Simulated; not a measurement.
# Ce2N2, PBE: a self-consistent calculation at fixed positions

Program: an electronic-structure code (development build), plane waves with its own PAW datasets. The cell is a known structure type with other elements put in, at an estimated volume. It was generated, and needn't be a real material.

## Input

Lengths are in Å, energies in eV and positions fractional. Keys for the starting density, mixing and convergence are left out.

```yaml
crystal:
  lattice:
    - [0.0, 2.535644, 2.535644]
    - [2.535644, 0.0, 2.535644]
    - [5.071288, 5.071288, 0.0]
  atoms:
    - { symbol: Ce, position: [0.0, 0.0, 0.0], spin: 1.0 }
    - { symbol: Ce, position: [0.0, 0.0, 0.5], spin: 1.0 }
    - { symbol: "N", position: [0.5, 0.5, 0.25] }
    - { symbol: "N", position: [0.5, 0.5, 0.75] }
kpoints:
  mp_grid: { grid: [6, 6, 3], shift: [0.0, 0.0, 0.5] }
magnetization:
  spin_polarized: true
scf:
  occupations: { method: fermi_dirac, width: 0.0133 }
hamiltonian:
  pseudopotentials: { kind: paw }
  xc: pbe
basis:
  ecutwfc: 420
```

## Result

- Free energy: -13925.0673 eV per cell, -3481.2668 eV per atom (its zero depends on the PAW datasets)
- Energy extrapolated to zero smearing: -13925.0658 eV per cell
- Valence electrons: 34
- k-points at the start of the run: 56 (the crystal's symmetry wasn't imposed)
- Spin: collinear
- Total spin moment of the cell: about 0.8 μB

Electrons near each atom are the smooth valence density's integral over a sphere (radii in Å: Ce 1.40, N 1.02). The spheres may overlap, only waves up to 11 Å⁻¹ are summed, and the values aren't ionic charges. The spin moments are the program's own, from other spheres that don't overlap.

| Atom | Electrons | Spin moment, μB |
|---|---|---|
| Ce 1 | 9.43 | 0.34 |
| Ce 2 | 9.43 | 0.34 |
| N 3 | 4.78 | -0.03 |
| N 4 | 4.78 | -0.03 |

Long-wave Fourier components of the smooth valence density, as its integral over the cell times exp(-iG·r), in electrons:

| h k l | d, Å | Re | Im |
|---|---|---|---|
| 0 0 2 | 2.928 | 1.93 | 0.00 |
| 0 1 0 | 2.928 | 1.93 | 0.00 |
| 1 0 0 | 2.928 | 1.93 | 0.00 |
| 1 1 2 | 2.928 | 1.93 | 0.00 |
| 0 1 2 | 2.536 | 12.4 | 0.00 |
| 1 0 2 | 2.536 | 12.4 | 0.00 |
| 1 1 0 | 2.536 | 12.4 | 0.00 |
| 0 1 -2 | 1.793 | 4.70 | 0.00 |
| 1 0 -2 | 1.793 | 4.70 | 0.00 |
| 1 1 4 | 1.793 | 4.70 | 0.00 |
| 1 2 2 | 1.793 | 4.70 | 0.00 |
| 1 -1 0 | 1.793 | 4.70 | 0.00 |
| 2 1 2 | 1.793 | 4.70 | 0.00 |
| 0 1 4 | 1.529 | -2.30 | 0.00 |

This state isn't known to be the ground state. An open f shell has many self-consistent states, and a run often ends in a higher one.
